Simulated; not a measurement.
# Ca2Br2Hg2, r2SCAN0: a self-consistent calculation at fixed positions

Program: an electronic-structure code (development build), plane waves with its own PAW datasets. The cell is a known structure type with other elements put in, at an estimated volume. It was generated, and needn't be a real material.

## Input

Lengths are in Å, energies in eV and positions fractional. Keys for the starting density, mixing and convergence are left out.

```yaml
crystal:
  lattice:
    - [4.527272, 0.0, 0.0]
    - [0.0, 4.527272, 0.0]
    - [0.0, 0.0, 7.472811]
  atoms:
    - { symbol: Ca, position: [0.25, 0.25, 0.1911] }
    - { symbol: Ca, position: [0.75, 0.75, 0.8089] }
    - { symbol: Br, position: [0.25, 0.25, 0.6497] }
    - { symbol: Br, position: [0.75, 0.75, 0.3503] }
    - { symbol: Hg, position: [0.75, 0.25, 0.0] }
    - { symbol: Hg, position: [0.25, 0.75, 0.0] }
kpoints:
  mp_grid: { grid: [2, 2, 1], shift: [0, 0, 0] }
magnetization:
  spin_polarized: false
scf:
  occupations: { method: fermi_dirac }
hamiltonian:
  pseudopotentials: { kind: paw }
  xc: r2scan0
basis:
  ecutwfc: 500
```

## Result

The hybrid ran on the mesh above. Its free energy and density were then corrected to a 4×4×3 mesh, by adding the change that an r2SCAN run showed between the two meshes.

- Free energy: -36881.0881 eV per cell, -6146.8480 eV per atom (its zero depends on the PAW datasets)
- Valence electrons: 74
- k-points at the start of the run: 3
- Spin: not polarised

Electrons near each atom are the smooth valence density's integral over a sphere (radii in Å: Ca 1.40, Br 1.40, Hg 1.40). The spheres may overlap, only waves up to 11 Å⁻¹ are summed, and the values aren't ionic charges.

| Atom | Electrons |
|---|---|
| Ca 1 | 8.64 |
| Ca 2 | 8.64 |
| Br 3 | 6.08 |
| Br 4 | 6.08 |
| Hg 5 | 18.89 |
| Hg 6 | 18.89 |

Long-wave Fourier components of the smooth valence density, as its integral over the cell times exp(-iG·r), in electrons:

| h k l | d, Å | Re | Im |
|---|---|---|---|
| 0 0 1 | 7.473 | 36.0 | 0.00 |
| 0 1 1 | 3.872 | -5.65 | 0.00 |
| 0 1 -1 | 3.872 | 5.65 | 0.00 |
| 1 0 1 | 3.872 | -5.65 | 0.00 |
| 1 0 -1 | 3.872 | 5.65 | 0.00 |
| 0 0 2 | 3.736 | 17.6 | 0.00 |
| 1 1 0 | 3.201 | 8.00 | 0.00 |
| 1 -1 0 | 3.201 | -8.00 | 0.00 |
| 1 1 1 | 2.943 | 23.8 | 0.00 |
| 1 1 -1 | 2.943 | 23.8 | 0.00 |
| 1 -1 1 | 2.943 | -23.8 | 0.00 |
| 1 -1 -1 | 2.943 | -23.8 | 0.00 |
| 0 1 2 | 2.882 | -12.4 | 0.00 |
| 0 1 -2 | 2.882 | 12.4 | 0.00 |

This state isn't known to be the ground state.
